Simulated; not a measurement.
# Ba2O6NaOs, PBE: a self-consistent calculation at fixed positions

Program: an electronic-structure code (development build), plane waves with its own PAW datasets. The cell is strained, with displaced atoms. It was generated, and needn't be a real material.

## Input

Lengths are in Å, energies in eV and positions fractional. Keys for the starting density, mixing and convergence are left out.

```yaml
crystal:
  lattice:
    - [-0.001387, 4.20075, 4.214853]
    - [4.196598, 0.007417, 4.206049]
    - [4.209977, 4.205326, -0.005963]
  atoms:
    - { symbol: Ba, position: [0.247572, 0.247398, 0.252914] }
    - { symbol: Ba, position: [0.74618, 0.747195, 0.752355] }
    - { symbol: O, position: [0.768115, 0.226482, 0.229201] }
    - { symbol: O, position: [0.228568, 0.764473, 0.227967] }
    - { symbol: O, position: [0.226626, 0.772207, 0.768724] }
    - { symbol: O, position: [0.777991, 0.218349, 0.776843] }
    - { symbol: O, position: [0.223876, 0.216505, 0.783402] }
    - { symbol: O, position: [0.775973, 0.76396, 0.233532] }
    - { symbol: Na, position: [0.496006, 0.499593, 0.50031] }
    - { symbol: Os, position: [0.999828, 0.99558, 0.005851] }
kpoints:
  mp_grid: { grid: [4, 4, 4], shift: [0.5, 0.0, 0.5] }
magnetization:
  spin_polarized: false
scf:
  occupations: { method: fermi_dirac }
  lower_state_search: "off"
hamiltonian:
  pseudopotentials: { kind: paw }
  xc: pbe
basis:
  ecutwfc: 420
```

## Result

- Free energy: -28179.9459 eV per cell, -2817.9946 eV per atom (its zero depends on the PAW datasets)
- Energy extrapolated to zero smearing: -28179.8627 eV per cell
- Valence electrons: 81
- k-points at the start of the run: 32
- Spin: not polarised

Electrons near each atom are the smooth valence density's integral over a sphere (radii in Å: Ba 1.40, O 0.95, Na 1.40, Os 1.40). The spheres may overlap, only waves up to 11 Å⁻¹ are summed, and the values aren't ionic charges.

| Atom | Electrons |
|---|---|
| Ba 1 | 7.33 |
| Ba 2 | 7.33 |
| O 3 | 5.67 |
| O 4 | 5.68 |
| O 5 | 5.66 |
| O 6 | 5.68 |
| O 7 | 5.69 |
| O 8 | 5.66 |
| Na 9 | 8.57 |
| Os 10 | 15.95 |

Long-wave Fourier components of the smooth valence density, as the integral over the cell of the density times exp(-iG·r), in electrons:

| h k l | d, Å | Re | Im |
|---|---|---|---|
| 0 0 1 | 4.865 | 9.16 | -0.54 |
| 1 0 0 | 4.858 | 9.30 | -0.19 |
| 1 1 1 | 4.856 | 9.52 | -0.17 |
| 0 1 0 | 4.845 | 9.19 | 0.54 |
| 1 1 0 | 4.213 | 19.0 | 0.08 |
| 0 1 1 | 4.204 | 18.8 | 0.29 |
| 1 0 1 | 4.199 | 18.9 | -0.22 |
| 1 0 -1 | 2.981 | 13.9 | 0.16 |
| 2 1 1 | 2.975 | 14.0 | 0.89 |
| 1 1 2 | 2.975 | 13.8 | -0.93 |
| 0 1 -1 | 2.973 | 14.0 | -0.78 |
| 1 2 1 | 2.971 | 13.8 | 0.39 |
| 1 -1 0 | 2.967 | 13.8 | -0.08 |
| 1 1 -1 | 2.542 | -0.51 | -0.06 |

This state isn't known to be the ground state.
